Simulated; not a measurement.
# LaSi2Co2Bi2Zn2, a composed functional +U: a self-consistent calculation at fixed positions

Program: an electronic-structure code (development build), plane waves with its own PAW datasets. The cell is a stack of two films. It was generated, and needn't be a real material.

## Input

Lengths are in Å, energies in eV and positions fractional. Keys for the starting density, mixing and convergence are left out.

```yaml
crystal:
  lattice:
    - [4.255972, -0.070512, 0.008236]
    - [2.050954, 4.661004, 0.016189]
    - [0.021064, 0.02826, 11.04108]
  atoms:
    - { symbol: La, position: [0.093707, 0.048334, 0.310283] }
    - { symbol: Si, position: [0.655367, 0.987038, 0.090431] }
    - { symbol: Si, position: [0.430738, 0.418475, 0.174719] }
    - { symbol: Co, position: [0.224248, 0.779932, 0.05482], spin: 3.0 }
    - { symbol: Co, position: [0.825453, 0.626729, 0.233152], spin: 3.0 }
    - { symbol: Bi, position: [0.190184, 0.123019, 0.81285] }
    - { symbol: Bi, position: [0.563451, 0.452206, 0.509488] }
    - { symbol: Zn, position: [0.224955, 0.101785, 0.581064] }
    - { symbol: Zn, position: [0.548694, 0.463493, 0.881003] }
kpoints:
  mp_grid: { grid: [5, 4, 2], shift: [0.0, 0.0, 0.5] }
magnetization:
  spin_polarized: true
scf:
  occupations: { method: methfessel_paxton, width: 0.278 }
hamiltonian:
  pseudopotentials: { kind: paw }
  xc: { exchange: slater, correlation: lda }
  hubbard:
    projectors: all-electron-ortho-atomic
    sites: [{ species: Co, l: d, u_eff: 3.05 }]
basis:
  ecutwfc: 420
```

## Result

- Free energy: -48077.5057 eV per cell, -5341.9451 eV per atom (its zero depends on the PAW datasets)
- Energy extrapolated to zero smearing: -48077.5133 eV per cell
- Valence electrons: 107
- k-points at the start of the run: 20
- Spin: collinear
- Total spin moment of the cell: about 2.3 μB

Electrons near each atom are the smooth valence density's integral over a sphere (radii in Å: La 1.40, Si 1.40, Co 1.39, Bi 1.40, Zn 1.40). The spheres may overlap, only waves up to 11 Å⁻¹ are summed, and the values aren't ionic charges. The spin moments are the program's own, from other spheres that don't overlap.

| Atom | Electrons | Spin moment, μB |
|---|---|---|
| La 1 | 8.28 | -0.03 |
| Si 2 | 3.54 | -0.03 |
| Si 3 | 3.68 | -0.01 |
| Co 4 | 16.81 | 1.09 |
| Co 5 | 16.73 | 1.21 |
| Bi 6 | 12.88 | -0.01 |
| Bi 7 | 12.85 | 0.00 |
| Zn 8 | 11.25 | 0.00 |
| Zn 9 | 11.11 | -0.01 |

Long-wave Fourier components of the smooth valence density, as its integral over the cell times exp(-iG·r), in electrons:

| h k l | d, Å | Re | Im |
|---|---|---|---|
| 0 0 1 | 11.041 | 8.07 | -9.16 |
| 0 0 2 | 5.521 | 0.52 | -3.81 |
| 0 1 0 | 4.694 | -5.22 | 2.64 |
| 0 1 1 | 4.328 | 23.4 | 26.6 |
| 0 1 -1 | 4.312 | -24.6 | 10.9 |
| 1 0 0 | 3.924 | -2.32 | -15.8 |
| 1 1 0 | 3.828 | 15.1 | -25.2 |
| 1 0 1 | 3.699 | 17.6 | -18.6 |
| 1 0 -1 | 3.696 | -13.5 | 5.28 |
| 0 0 3 | 3.680 | -18.8 | 16.8 |
| 1 1 1 | 3.623 | 16.0 | 13.0 |
| 1 1 -1 | 3.610 | 3.23 | 0.26 |
| 0 1 2 | 3.585 | 11.7 | -4.74 |
| 0 1 -2 | 3.567 | -14.1 | 7.18 |

This state isn't known to be the ground state.
